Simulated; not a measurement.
# TeB6, BLYP: a self-consistent calculation at fixed positions

Program: an electronic-structure code (development build), plane waves with its own PAW datasets. The cell is a known structure type with other elements put in, then strained and with its atoms displaced. It was generated, and needn't be a real material.

## Input

Lengths are in Å, energies in eV and positions fractional. Keys for the starting density, mixing and convergence are left out.

```yaml
crystal:
  lattice:
    - [4.220364, 0.008401, 0.005169]
    - [0.008401, 4.226362, -0.017026]
    - [0.005169, -0.017026, 4.235671]
  atoms:
    - { symbol: Te, position: [0.534946, 0.543264, 0.472583] }
    - { symbol: B, position: [0.972837, 0.033291, 0.327502] }
    - { symbol: B, position: [0.022297, 0.972036, 0.650527] }
    - { symbol: B, position: [0.256978, 0.000869, 0.0018] }
    - { symbol: B, position: [0.695675, 0.983868, 0.001592] }
    - { symbol: B, position: [0.991071, 0.303951, 0.976157] }
    - { symbol: B, position: [0.979751, 0.703195, 0.039443] }
kpoints:
  mp_grid: { grid: [4, 4, 4], shift: [0.0, 0.0, 0.0] }
magnetization:
  spin_polarized: false
scf:
  occupations: { method: tetrahedron }
  lower_state_search: "off"
hamiltonian:
  pseudopotentials: { kind: paw }
  xc: blyp
basis:
  ecutwfc: 420
```

## Result

- Free energy: -7929.0101 eV per cell, -1132.7157 eV per atom (its zero depends on the PAW datasets)
- Valence electrons: 34
- k-points at the start of the run: 36
- Spin: not polarised

Electrons near each atom are the smooth valence density's integral over a sphere (radii in Å: Te 1.40, B 1.15). The spheres may overlap, only waves up to 11 Å⁻¹ are summed, and the values aren't ionic charges.

| Atom | Electrons |
|---|---|
| Te 1 | 13.88 |
| B 2 | 3.59 |
| B 3 | 3.37 |
| B 4 | 3.38 |
| B 5 | 3.20 |
| B 6 | 3.24 |
| B 7 | 3.39 |

Long-wave Fourier components of the smooth valence density, as its integral over the cell times exp(-iG·r), in electrons:

| h k l | d, Å | Re | Im |
|---|---|---|---|
| 0 0 1 | 4.236 | -5.65 | -2.43 |
| 0 1 0 | 4.226 | -4.54 | 3.33 |
| 1 0 0 | 4.220 | -4.21 | 2.86 |
| 0 1 -1 | 3.004 | 8.82 | -3.73 |
| 1 0 1 | 2.993 | 10.4 | -0.55 |
| 1 1 0 | 2.992 | 9.37 | -4.64 |
| 1 0 -1 | 2.986 | 8.92 | -3.13 |
| 1 -1 0 | 2.980 | 10.7 | 0.40 |
| 0 1 1 | 2.980 | 9.75 | -0.89 |
| 1 1 -1 | 2.449 | -8.63 | 4.64 |
| 1 -1 1 | 2.446 | -9.11 | -1.93 |
| 1 1 1 | 2.439 | -9.20 | 2.21 |
| 1 -1 -1 | 2.429 | -9.56 | 0.89 |
| 0 0 2 | 2.118 | 8.44 | 1.96 |

This state isn't known to be the ground state.
